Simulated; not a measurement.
# Ga15N16, PBE: a self-consistent calculation at fixed positions

Program: an electronic-structure code (development build), plane waves with its own PAW datasets. The cell is a crystal's, with a point defect. It was generated, and needn't be a real material. It carries a charge of -2 e.

## Input

Lengths are in Å, energies in eV and positions fractional. Keys for the starting density, mixing and convergence are left out.

```yaml
crystal:
  lattice:
    - [-4.51190756, 4.51190756, 4.51190756]
    - [4.51190756, -4.51190756, 4.51190756]
    - [4.51190756, 4.51190756, -4.51190756]
  atoms:
    - { symbol: Ga, position: [0.0, 0.25, 0.75] }
    - { symbol: Ga, position: [0.0, 0.5, 0.5] }
    - { symbol: Ga, position: [0.0, 0.75, 0.25] }
    - { symbol: Ga, position: [0.25, 0.0, 0.75] }
    - { symbol: Ga, position: [0.25, 0.25, 0.5] }
    - { symbol: Ga, position: [0.25, 0.5, 0.25] }
    - { symbol: Ga, position: [0.25, 0.75, 0.0] }
    - { symbol: Ga, position: [0.5, 0.0, 0.5] }
    - { symbol: Ga, position: [0.5, 0.25, 0.25] }
    - { symbol: Ga, position: [0.5, 0.5, 0.0] }
    - { symbol: Ga, position: [0.5, 0.75, 0.75] }
    - { symbol: Ga, position: [0.75, 0.0, 0.25] }
    - { symbol: Ga, position: [0.75, 0.25, 0.0] }
    - { symbol: Ga, position: [0.75, 0.5, 0.75] }
    - { symbol: Ga, position: [0.75, 0.75, 0.5] }
    - { symbol: "N", position: [0.25, 0.25, 0.25], spin: 0.25 }
    - { symbol: "N", position: [0.25, 0.5, 0.0] }
    - { symbol: "N", position: [0.25, 0.75, 0.75] }
    - { symbol: "N", position: [0.25, 0.0, 0.5] }
    - { symbol: "N", position: [0.5, 0.25, 0.0] }
    - { symbol: "N", position: [0.5, 0.5, 0.75] }
    - { symbol: "N", position: [0.5, 0.75, 0.5] }
    - { symbol: "N", position: [0.5, 0.0, 0.25] }
    - { symbol: "N", position: [0.75, 0.25, 0.75] }
    - { symbol: "N", position: [0.75, 0.5, 0.5] }
    - { symbol: "N", position: [0.75, 0.75, 0.25] }
    - { symbol: "N", position: [0.75, 0.0, 0.0], spin: 0.25 }
    - { symbol: "N", position: [0.0, 0.25, 0.5] }
    - { symbol: "N", position: [0.0, 0.5, 0.25] }
    - { symbol: "N", position: [0.0, 0.75, 0.0], spin: 0.25 }
    - { symbol: "N", position: [0.0, 0.0, 0.75], spin: 0.25 }
kpoints:
  mp_grid: { grid: [3, 3, 3], shift: [0.5, 0.5, 0.5] }
magnetization:
  spin_polarized: true
scf:
  occupations: { method: fermi_dirac, width: 0.072 }
hamiltonian:
  pseudopotentials: { kind: paw }
  xc: pbe
basis:
  ecutwfc: 420
total_charge: -2
```

## Result

- Free energy: -62877.2225 eV per cell, -2028.2975 eV per atom (its zero depends on the PAW datasets)
- Energy extrapolated to zero smearing: -62877.1725 eV per cell
- Valence electrons: 277
- k-points at the start of the run: 4
- Spin: collinear

Electrons near each atom are the smooth valence density's integral over a sphere (radii in Å: Ga 1.40, N 1.02). The spheres may overlap, only waves up to 11 Å⁻¹ are summed, and the values aren't ionic charges. The spin moments are the program's own, from other spheres that don't overlap.

| Atom | Electrons | Spin moment, μB |
|---|---|---|
| Ga 1 | 13.00 | 0.00 |
| Ga 2 | 13.00 | 0.00 |
| Ga 3 | 13.00 | 0.00 |
| Ga 4 | 13.00 | 0.00 |
| Ga 5 | 13.00 | 0.00 |
| Ga 6 | 13.00 | 0.00 |
| Ga 7 | 13.00 | 0.00 |
| Ga 8 | 13.00 | 0.00 |
| Ga 9 | 13.00 | 0.00 |
| Ga 10 | 13.00 | 0.00 |
| Ga 11 | 13.00 | 0.00 |
| Ga 12 | 13.00 | 0.00 |
| Ga 13 | 13.00 | 0.00 |
| Ga 14 | 13.00 | 0.00 |
| Ga 15 | 13.00 | 0.00 |
| N 16 | 4.84 | 0.15 |
| N 17 | 5.02 | 0.01 |
| N 18 | 5.02 | 0.01 |
| N 19 | 5.02 | 0.01 |
| N 20 | 5.02 | 0.01 |
| N 21 | 5.02 | 0.01 |
| N 22 | 5.02 | 0.01 |
| N 23 | 5.02 | 0.01 |
| N 24 | 5.02 | 0.01 |
| N 25 | 5.02 | 0.01 |
| N 26 | 5.02 | 0.01 |
| N 27 | 4.84 | 0.15 |
| N 28 | 5.02 | 0.01 |
| N 29 | 5.02 | 0.01 |
| N 30 | 4.84 | 0.15 |
| N 31 | 4.84 | 0.15 |

Long-wave Fourier components of the smooth valence density, as the integral over the cell of the density times exp(-iG·r), in electrons:

| h k l | d, Å | Re | Im |
|---|---|---|---|
| 0 1 -1 | 6.381 | -11.5 | 0.00 |
| 0 0 1 | 6.381 | -11.5 | 0.00 |
| 0 1 0 | 6.381 | -11.5 | 0.00 |
| 1 0 0 | 6.381 | -11.5 | 0.00 |
| 1 -1 0 | 6.381 | -11.5 | 0.00 |
| 1 0 -1 | 6.381 | -11.5 | 0.00 |
| 1 1 -1 | 4.512 | -10.6 | 0.00 |
| 1 -1 1 | 4.512 | -10.6 | 0.00 |
| 1 -1 -1 | 4.512 | -10.6 | 0.00 |
| 0 1 -2 | 3.684 | -9.83 | 0.09 |
| 0 1 1 | 3.684 | -9.83 | 0.09 |
| 0 2 -1 | 3.684 | -9.83 | -0.09 |
| 1 0 1 | 3.684 | -9.83 | 0.09 |
| 1 0 -2 | 3.684 | -9.83 | 0.09 |

This state isn't known to be the ground state.
